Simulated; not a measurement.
# Ba2CaOsO6, PBEsol: a self-consistent calculation at fixed positions

Program: an electronic-structure code (development build), plane waves with its own PAW datasets. The cell is strained, with displaced atoms. It was generated, and needn't be a real material.

## Input

Lengths are in Å, energies in eV and positions fractional. Keys for the starting density, mixing and convergence are left out.

```yaml
crystal:
  lattice:
    - [0.066881, 4.229837, 4.272967]
    - [4.287236, 0.046783, 4.293065]
    - [4.29816, 4.260858, 0.035859]
  atoms:
    - { symbol: Ba, position: [0.21502, 0.268336, 0.222546] }
    - { symbol: Ba, position: [0.716096, 0.793467, 0.774532] }
    - { symbol: Ca, position: [0.477694, 0.541469, 0.510688] }
    - { symbol: Os, position: [0.966618, 0.001439, 0.995507] }
    - { symbol: O, position: [0.802049, 0.24253, 0.177295] }
    - { symbol: O, position: [0.268621, 0.757291, 0.197381] }
    - { symbol: O, position: [0.222153, 0.778898, 0.763676] }
    - { symbol: O, position: [0.80754, 0.266777, 0.704787] }
    - { symbol: O, position: [0.204446, 0.233609, 0.783829] }
    - { symbol: O, position: [0.820677, 0.709916, 0.221999] }
kpoints:
  mp_grid: { grid: [4, 4, 4], shift: [0.5, 0.0, 0.0] }
magnetization:
  spin_polarized: false
scf:
  occupations: { method: cold, width: 0.2206 }
  lower_state_search: "off"
hamiltonian:
  pseudopotentials: { kind: paw }
  xc: pbesol
basis:
  ecutwfc: 420
```

## Result

- Free energy: -28140.9845 eV per cell, -2814.0984 eV per atom (its zero depends on the PAW datasets)
- Energy extrapolated to zero smearing: -28140.9485 eV per cell
- Valence electrons: 82
- k-points at the start of the run: 32
- Spin: not polarised

Electrons near each atom are the smooth valence density's integral over a sphere (radii in Å: Ba 1.40, Ca 1.40, Os 1.40, O 0.95). The spheres may overlap, only waves up to 11 Å⁻¹ are summed, and the values aren't ionic charges.

| Atom | Electrons |
|---|---|
| Ba 1 | 7.39 |
| Ba 2 | 7.36 |
| Ca 3 | 8.84 |
| Os 4 | 15.59 |
| O 5 | 5.67 |
| O 6 | 5.58 |
| O 7 | 5.69 |
| O 8 | 5.64 |
| O 9 | 5.61 |
| O 10 | 5.69 |

Long-wave Fourier components of the smooth valence density, as its integral over the cell times exp(-iG·r), in electrons:

| h k l | d, Å | Re | Im |
|---|---|---|---|
| 1 1 1 | 4.963 | 5.85 | 4.21 |
| 0 0 1 | 4.908 | 12.0 | 1.51 |
| 0 1 0 | 4.891 | 6.01 | 1.49 |
| 1 0 0 | 4.860 | 12.4 | 0.47 |
| 1 1 0 | 4.265 | 17.5 | -4.54 |
| 0 1 1 | 4.258 | 18.4 | 2.84 |
| 1 0 1 | 4.221 | 17.9 | 0.22 |
| 1 2 1 | 3.033 | 11.7 | -4.45 |
| 1 1 2 | 3.026 | 12.9 | -2.87 |
| 2 1 1 | 3.006 | 12.5 | 6.92 |
| 0 1 -1 | 2.995 | 12.5 | -3.39 |
| 1 0 -1 | 2.994 | 13.2 | 1.98 |
| 1 -1 0 | 2.971 | 10.6 | 6.25 |
| 1 2 2 | 2.589 | 1.78 | 3.32 |

This state isn't known to be the ground state.
